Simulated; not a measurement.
# Co2Cl2O6, PBE +U: a self-consistent calculation at fixed positions

Program: an electronic-structure code (development build), plane waves with its own PAW datasets. The cell is a known structure type with other elements put in, at an estimated volume. It was generated, and needn't be a real material.

## Input

Lengths are in Å, energies in eV and positions fractional. Keys for the starting density, mixing and convergence are left out.

```yaml
crystal:
  lattice:
    - [5.08338616, 0.0, 0.0]
    - [-2.54169308, 4.40234375, 0.0]
    - [-2.54169308, 1.46744792, 5.53378572]
  atoms:
    - { symbol: Co, position: [0.0, 0.0, 0.0], spin: 3.0 }
    - { symbol: Co, position: [0.5, 0.5, 0.5], spin: -3.0 }
    - { symbol: Cl, position: [0.25, 0.75, 0.75], spin: 0.0 }
    - { symbol: Cl, position: [0.75, 0.25, 0.25], spin: 0.0 }
    - { symbol: O, position: [0.5264, 0.75, 0.75], spin: 0.0 }
    - { symbol: O, position: [0.25, 0.0264, 0.75], spin: 0.0 }
    - { symbol: O, position: [0.9736, 0.4736, 0.75], spin: 0.0 }
    - { symbol: O, position: [0.4736, 0.25, 0.25], spin: 0.0 }
    - { symbol: O, position: [0.75, 0.9736, 0.25], spin: 0.0 }
    - { symbol: O, position: [0.0264, 0.5264, 0.25], spin: 0.0 }
kpoints:
  mp_grid: { grid: [4, 4, 3], shift: [0.5, 0.5, 0.0] }
magnetization:
  spin_polarized: true
scf:
  occupations: { method: fermi_dirac, width: 0.0128 }
hamiltonian:
  pseudopotentials: { kind: paw }
  xc: pbe
  hubbard:
    projectors: all-electron-ortho-atomic
    sites:
      - { species: Co, l: d, u_eff: 6.78 }
      - { species: O, l: p, u_eff: 1.37 }
    double_counting: amf
basis:
  ecutwfc: 420
```

## Result

- Free energy: -15797.9335 eV per cell, -1579.7934 eV per atom (its zero depends on the PAW datasets)
- Energy extrapolated to zero smearing: -15797.9333 eV per cell
- Valence electrons: 84
- k-points at the start of the run: 24
- Spin: collinear
- Total spin moment of the cell: about 0.0 μB

Electrons near each atom are the smooth valence density's integral over a sphere (radii in Å: Co 1.39, Cl 1.28, O 0.95). The spheres may overlap, only waves up to 11 Å⁻¹ are summed, and the values aren't ionic charges. The spin moments are the program's own, from other spheres that don't overlap.

| Atom | Electrons | Spin moment, μB |
|---|---|---|
| Co 1 | 16.00 | 0.01 |
| Co 2 | 16.00 | -0.01 |
| Cl 3 | 10.30 | 0.00 |
| Cl 4 | 10.30 | 0.00 |
| O 5 | 6.02 | 0.00 |
| O 6 | 6.02 | 0.00 |
| O 7 | 6.02 | 0.00 |
| O 8 | 6.02 | 0.00 |
| O 9 | 6.02 | 0.00 |
| O 10 | 6.02 | 0.00 |

Long-wave Fourier components of the smooth valence density, as its integral over the cell times exp(-iG·r), in electrons:

| h k l | d, Å | Re | Im |
|---|---|---|---|
| 1 0 -1 | 3.889 | 12.7 | 0.00 |
| 0 1 1 | 3.889 | 12.7 | 0.00 |
| 1 -1 0 | 3.889 | 12.7 | 0.00 |
| 1 0 1 | 3.020 | 37.5 | 0.00 |
| 1 -1 -2 | 3.020 | 37.5 | 0.00 |
| 0 1 -1 | 3.020 | 37.5 | 0.00 |
| 0 0 2 | 2.767 | -6.02 | 0.00 |
| 2 -1 -1 | 2.542 | 18.1 | 0.00 |
| 1 1 0 | 2.542 | 18.2 | 0.00 |
| 1 -2 -1 | 2.542 | 18.1 | 0.00 |
| 1 1 -1 | 2.310 | -16.5 | 0.00 |
| 1 -2 0 | 2.310 | 16.5 | 0.00 |
| 1 -2 -2 | 2.310 | -16.5 | 0.00 |
| 2 -1 0 | 2.310 | -16.5 | 0.00 |

A later search on this cell and these settings reached a state 7.1 meV per atom lower, so the state above isn't the ground state.
